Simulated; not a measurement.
# Zn2W2O8, a composed functional +U: a self-consistent calculation at fixed positions

Program: an electronic-structure code (development build), plane waves with its own PAW datasets. The cell matches entry 1567216 of the Crystallography Open Database, at 1.000 times its volume per atom.

## Input

Lengths are in Å, energies in eV and positions fractional. Keys for the starting density, mixing and convergence are left out.

```yaml
crystal:
  lattice:
    - [4.69482, 0.0, 0.0]
    - [0.0, 5.72249, 0.0]
    - [-0.05441, 0.0, 4.92855]
  atoms:
    - { symbol: Zn, position: [0.5, 0.68733, 0.25] }
    - { symbol: Zn, position: [0.5, 0.31267, 0.75] }
    - { symbol: W, position: [0.0, 0.18063, 0.25] }
    - { symbol: W, position: [0.0, 0.81937, 0.75] }
    - { symbol: O, position: [0.24389, 0.35643, 0.38851] }
    - { symbol: O, position: [0.75611, 0.35643, 0.11149] }
    - { symbol: O, position: [0.75611, 0.64357, 0.61149] }
    - { symbol: O, position: [0.24389, 0.64357, 0.88851] }
    - { symbol: O, position: [0.1995, 0.89387, 0.47628] }
    - { symbol: O, position: [0.8005, 0.89387, 0.02372] }
    - { symbol: O, position: [0.8005, 0.10613, 0.52372] }
    - { symbol: O, position: [0.1995, 0.10613, 0.97628] }
kpoints:
  mp_grid: { grid: [4, 3, 4], shift: [0.5, 0.0, 0.0] }
magnetization:
  spin_polarized: false
scf:
  occupations: { method: fermi_dirac }
  lower_state_search: "off"
hamiltonian:
  pseudopotentials: { kind: paw }
  xc: { exchange: slater, correlation: lyp }
  hubbard: { projectors: atomic, sites: [{ species: W, l: d, u_eff: 1.59 }] }
basis:
  ecutwfc: 420
```

## Result

- Free energy: -30869.0282 eV per cell, -2572.4190 eV per atom (its zero depends on the PAW datasets)
- Energy extrapolated to zero smearing: -30869.0282 eV per cell
- Valence electrons: 100
- k-points at the start of the run: 16
- Spin: not polarised

Electrons near each atom are the smooth valence density's integral over a sphere (radii in Å: Zn 1.40, W 1.40, O 0.95). The spheres may overlap, only waves up to 11 Å⁻¹ are summed, and the values aren't ionic charges.

| Atom | Electrons |
|---|---|
| Zn 1 | 11.10 |
| Zn 2 | 11.10 |
| W 3 | 15.59 |
| W 4 | 15.59 |
| O 5 | 5.87 |
| O 6 | 5.87 |
| O 7 | 5.87 |
| O 8 | 5.87 |
| O 9 | 5.92 |
| O 10 | 5.92 |
| O 11 | 5.92 |
| O 12 | 5.92 |

Eigenvalues of the Hubbard occupation matrices (for one spin):

- W 3 5d: 0.58 0.60 0.62 0.67 0.70
- W 4 5d: 0.58 0.60 0.62 0.67 0.70

Long-wave Fourier components of the smooth valence density, as its integral over the cell times exp(-iG·r), in electrons:

| h k l | d, Å | Re | Im |
|---|---|---|---|
| 0 1 0 | 5.723 | 5.11 | 0.00 |
| 1 0 0 | 4.694 | 7.92 | 0.00 |
| 0 1 1 | 3.734 | -7.16 | 0.00 |
| 0 1 -1 | 3.734 | 7.16 | 0.00 |
| 1 1 0 | 3.630 | 18.5 | 0.00 |
| 1 -1 0 | 3.630 | 18.5 | 0.00 |
| 1 1 -1 | 2.934 | 28.0 | 0.00 |
| 1 -1 -1 | 2.934 | -28.0 | 0.00 |
| 1 1 1 | 2.911 | -27.3 | 0.00 |
| 1 -1 1 | 2.911 | 27.3 | 0.00 |
| 0 2 0 | 2.861 | -20.3 | 0.00 |
| 0 2 1 | 2.474 | -7.52 | 0.00 |
| 0 2 -1 | 2.474 | 7.52 | 0.00 |
| 0 0 2 | 2.464 | -8.88 | 0.00 |

This state isn't known to be the ground state.
